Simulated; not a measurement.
# Zr2I6, r2SCAN +U: a self-consistent calculation at fixed positions

Program: an electronic-structure code (development build), plane waves with its own PAW datasets. The cell is strained, with displaced atoms. It was generated, and needn't be a real material.

## Input

Lengths are in Å, energies in eV and positions fractional. Keys for the starting density, mixing and convergence are left out.

```yaml
crystal:
  lattice:
    - [3.730036, 6.353142, -0.206087]
    - [-3.682177, 6.325511, -0.183338]
    - [-0.020836, -0.205918, 6.661109]
  atoms:
    - { symbol: Zr, position: [0.013195, 0.993876, 0.012242] }
    - { symbol: Zr, position: [0.012232, 0.99033, 0.482214] }
    - { symbol: I, position: [0.312819, 0.687684, 0.255924] }
    - { symbol: I, position: [0.309905, 0.003159, 0.758373] }
    - { symbol: I, position: [0.999862, 0.323641, 0.272745] }
    - { symbol: I, position: [0.689139, 0.306496, 0.755392] }
    - { symbol: I, position: [0.67651, 0.000417, 0.246427] }
    - { symbol: I, position: [0.981062, 0.664105, 0.758289] }
kpoints:
  mp_grid: { grid: [3, 3, 3], shift: [0.5, 0.5, 0.5] }
magnetization:
  spin_polarized: false
scf:
  occupations: { method: fermi_dirac }
  lower_state_search: "off"
hamiltonian:
  pseudopotentials: { kind: paw }
  xc: r2scan
  hubbard:
    projectors: all-electron-ortho-atomic
    sites: [{ species: Zr, l: d, u_eff: 6.97 }]
basis:
  ecutwfc: 500
```

## Result

- Free energy: -53554.9377 eV per cell, -6694.3672 eV per atom (its zero depends on the PAW datasets)
- Energy extrapolated to zero smearing: -53554.9355 eV per cell
- Valence electrons: 126
- k-points at the start of the run: 14
- Spin: not polarised

Electrons near each atom are the smooth valence density's integral over a sphere (radii in Å: Zr 1.40, I 1.40). The spheres may overlap, only waves up to 11 Å⁻¹ are summed, and the values aren't ionic charges.

| Atom | Electrons |
|---|---|
| Zr 1 | 9.80 |
| Zr 2 | 9.89 |
| I 3 | 15.26 |
| I 4 | 15.22 |
| I 5 | 15.21 |
| I 6 | 15.19 |
| I 7 | 15.19 |
| I 8 | 15.15 |

Eigenvalues of the Hubbard occupation matrices (for one spin):

- Zr 1 4d: 0.07 0.08 0.27 0.29 0.56
- Zr 2 4d: 0.07 0.08 0.24 0.29 0.63

Long-wave Fourier components of the smooth valence density, as the integral over the cell of the density times exp(-iG·r), in electrons:

| h k l | d, Å | Re | Im |
|---|---|---|---|
| 0 0 1 | 6.652 | -0.26 | -1.69 |
| 1 0 0 | 6.417 | 25.8 | -0.15 |
| 0 1 0 | 6.376 | 24.1 | -0.14 |
| 1 1 0 | 6.330 | 21.1 | -2.12 |
| 1 1 -1 | 4.733 | -1.47 | 4.86 |
| 1 0 -1 | 4.704 | 0.47 | 0.94 |
| 0 1 -1 | 4.664 | -0.36 | 3.45 |
| 0 1 1 | 4.544 | 3.36 | -0.96 |
| 1 0 1 | 4.537 | -3.58 | 0.12 |
| 1 1 1 | 4.451 | 1.36 | -1.44 |
| 1 -1 0 | 3.706 | -22.4 | -2.17 |
| 2 1 0 | 3.679 | -24.1 | -4.97 |
| 1 2 0 | 3.656 | -15.2 | -1.83 |
| 0 0 2 | 3.326 | -53.2 | 6.96 |

A later search on this cell and these settings reached a state 8.3 meV per atom lower, so the state above isn't the ground state.
